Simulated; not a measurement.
# Sn3NiSr, r2SCAN: a self-consistent calculation at fixed positions

Program: an electronic-structure code (development build), plane waves with its own PAW datasets. The cell is strained, with displaced atoms. It was generated, and needn't be a real material.

## Input

Lengths are in Å, energies in eV and positions fractional. Keys for the starting density, mixing and convergence are left out.

```yaml
crystal:
  lattice:
    - [0.071065, 4.927068, 0.02326]
    - [4.67322, 0.071065, -0.117474]
    - [2.506965, 2.472372, -5.549566]
  atoms:
    - { symbol: Sn, position: [0.759114, 0.251316, 0.498086] }
    - { symbol: Sn, position: [0.252212, 0.74112, 0.50436] }
    - { symbol: Sn, position: [0.431904, 0.432184, 0.141204] }
    - { symbol: Ni, position: [0.666558, 0.648161, 0.683548] }
    - { symbol: Sr, position: [0.008708, 0.987144, 0.001512] }
kpoints:
  mp_grid: { grid: [4, 4, 4], shift: [0.0, 0.5, 0.0] }
magnetization:
  spin_polarized: false
scf:
  occupations: { method: fermi_dirac }
  lower_state_search: "off"
hamiltonian:
  pseudopotentials: { kind: paw }
  xc: r2scan
basis:
  ecutwfc: 500
```

## Result

- Free energy: -27518.4194 eV per cell, -5503.6839 eV per atom (its zero depends on the PAW datasets)
- Energy extrapolated to zero smearing: -27518.3866 eV per cell
- Valence electrons: 70
- k-points at the start of the run: 32
- Spin: not polarised

Electrons near each atom are the smooth valence density's integral over a sphere (radii in Å: Sn 1.40, Ni 1.38, Sr 1.40). The spheres may overlap, only waves up to 11 Å⁻¹ are summed, and the values aren't ionic charges.

| Atom | Electrons |
|---|---|
| Sn 1 | 12.30 |
| Sn 2 | 12.27 |
| Sn 3 | 12.31 |
| Ni 4 | 17.70 |
| Sr 5 | 8.01 |

Long-wave Fourier components of the smooth valence density, as the integral over the cell of the density times exp(-iG·r), in electrons:

| h k l | d, Å | Re | Im |
|---|---|---|---|
| 0 0 1 | 5.497 | -15.0 | 6.16 |
| 1 0 0 | 4.513 | -10.6 | 8.93 |
| 1 0 1 | 4.477 | -12.3 | -8.51 |
| 0 1 1 | 4.375 | -10.4 | -8.54 |
| 0 1 0 | 4.221 | -13.1 | 8.73 |
| 1 1 1 | 3.440 | 10.7 | 0.30 |
| 1 -1 0 | 3.338 | 10.4 | -1.27 |
| 1 0 -1 | 2.955 | 15.3 | -6.53 |
| 1 1 2 | 2.955 | 19.8 | 5.52 |
| 0 1 2 | 2.955 | 16.4 | 6.87 |
| 1 0 2 | 2.925 | 15.6 | 4.64 |
| 1 -1 -1 | 2.909 | 18.4 | -6.80 |
| 1 1 0 | 2.878 | 19.9 | -6.42 |
| 0 1 -1 | 2.815 | 15.9 | -4.16 |

This state isn't known to be the ground state. Spin polarisation was switched off, and a magnetic state may lie much lower.
